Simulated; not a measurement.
# O4Cs2Nd2, PBE: a self-consistent calculation at fixed positions

Program: an electronic-structure code (development build), plane waves with its own PAW datasets. The cell is a slab in vacuum. It was generated, and needn't be a real material.

## Input

Lengths are in Å, energies in eV and positions fractional. Keys for the starting density, mixing and convergence are left out.

```yaml
crystal:
  lattice:
    - [3.6717, 0.0, 0.0]
    - [-1.805139, -3.223476, 0.0]
    - [0.0, 0.0, 24.703369]
  atoms:
    - { symbol: O, position: [0.600045, 0.271214, 0.150794] }
    - { symbol: O, position: [0.164999, 0.469341, 0.424357] }
    - { symbol: O, position: [0.525909, 0.071213, 0.505588] }
    - { symbol: O, position: [0.259484, 0.561719, 0.22523] }
    - { symbol: Cs, position: [0.396805, 0.722167, 0.0491] }
    - { symbol: Cs, position: [0.553836, 0.193548, 0.3301] }
    - { symbol: Nd, position: [0.99224, 0.928407, 0.187395], spin: 3.0 }
    - { symbol: Nd, position: [0.837999, 0.779686, 0.469956], spin: 3.0 }
kpoints:
  mp_grid: { grid: [6, 6, 1], shift: [0.0, 0.5, 0.0] }
magnetization:
  spin_polarized: true
scf:
  occupations: { method: fermi_dirac }
hamiltonian:
  pseudopotentials: { kind: paw }
  xc: pbe
basis:
  ecutwfc: 420
```

## Result

- Free energy: -28281.2684 eV per cell, -3535.1586 eV per atom (its zero depends on the PAW datasets)
- Energy extrapolated to zero smearing: -28281.1573 eV per cell
- Valence electrons: 70
- k-points at the start of the run: 18
- Spin: collinear
- Total spin moment of the cell: about 5.7 μB

Electrons near each atom are the smooth valence density's integral over a sphere (radii in Å: O 0.95, Cs 1.40, Nd 1.40). The spheres may overlap, only waves up to 11 Å⁻¹ are summed, and the values aren't ionic charges. The spin moments are the program's own, from other spheres that don't overlap.

| Atom | Electrons | Spin moment, μB |
|---|---|---|
| O 1 | 5.66 | -0.05 |
| O 2 | 5.60 | -0.07 |
| O 3 | 5.64 | -0.11 |
| O 4 | 5.66 | -0.05 |
| Cs 5 | 6.73 | 0.05 |
| Cs 6 | 6.72 | 0.00 |
| Nd 7 | 11.79 | 2.71 |
| Nd 8 | 11.67 | 2.56 |

Long-wave Fourier components of the smooth valence density, as its integral over the cell times exp(-iG·r), in electrons:

| h k l | d, Å | Re | Im |
|---|---|---|---|
| 0 0 1 | 24.703 | -11.0 | -39.0 |
| 0 0 2 | 12.352 | 7.09 | -5.43 |
| 0 0 3 | 8.235 | -24.9 | -9.15 |
| 0 0 4 | 6.176 | 11.4 | 18.3 |
| 0 0 5 | 4.941 | 2.96 | -6.74 |
| 0 0 6 | 4.117 | 14.8 | -3.15 |
| 0 0 7 | 3.529 | -8.13 | -19.1 |
| 0 1 0 | 3.224 | 2.86 | 4.26 |
| 1 0 0 | 3.204 | -1.50 | 0.16 |
| 0 1 1 | 3.196 | -1.19 | -0.36 |
| 0 1 -1 | 3.196 | -1.11 | -0.79 |
| 1 -1 0 | 3.177 | -0.62 | -1.41 |
| 1 0 1 | 3.177 | -4.17 | -5.84 |
| 1 0 -1 | 3.177 | 0.90 | -2.84 |

This state isn't known to be the ground state. An open f shell has many self-consistent states, and a run often ends in a higher one.
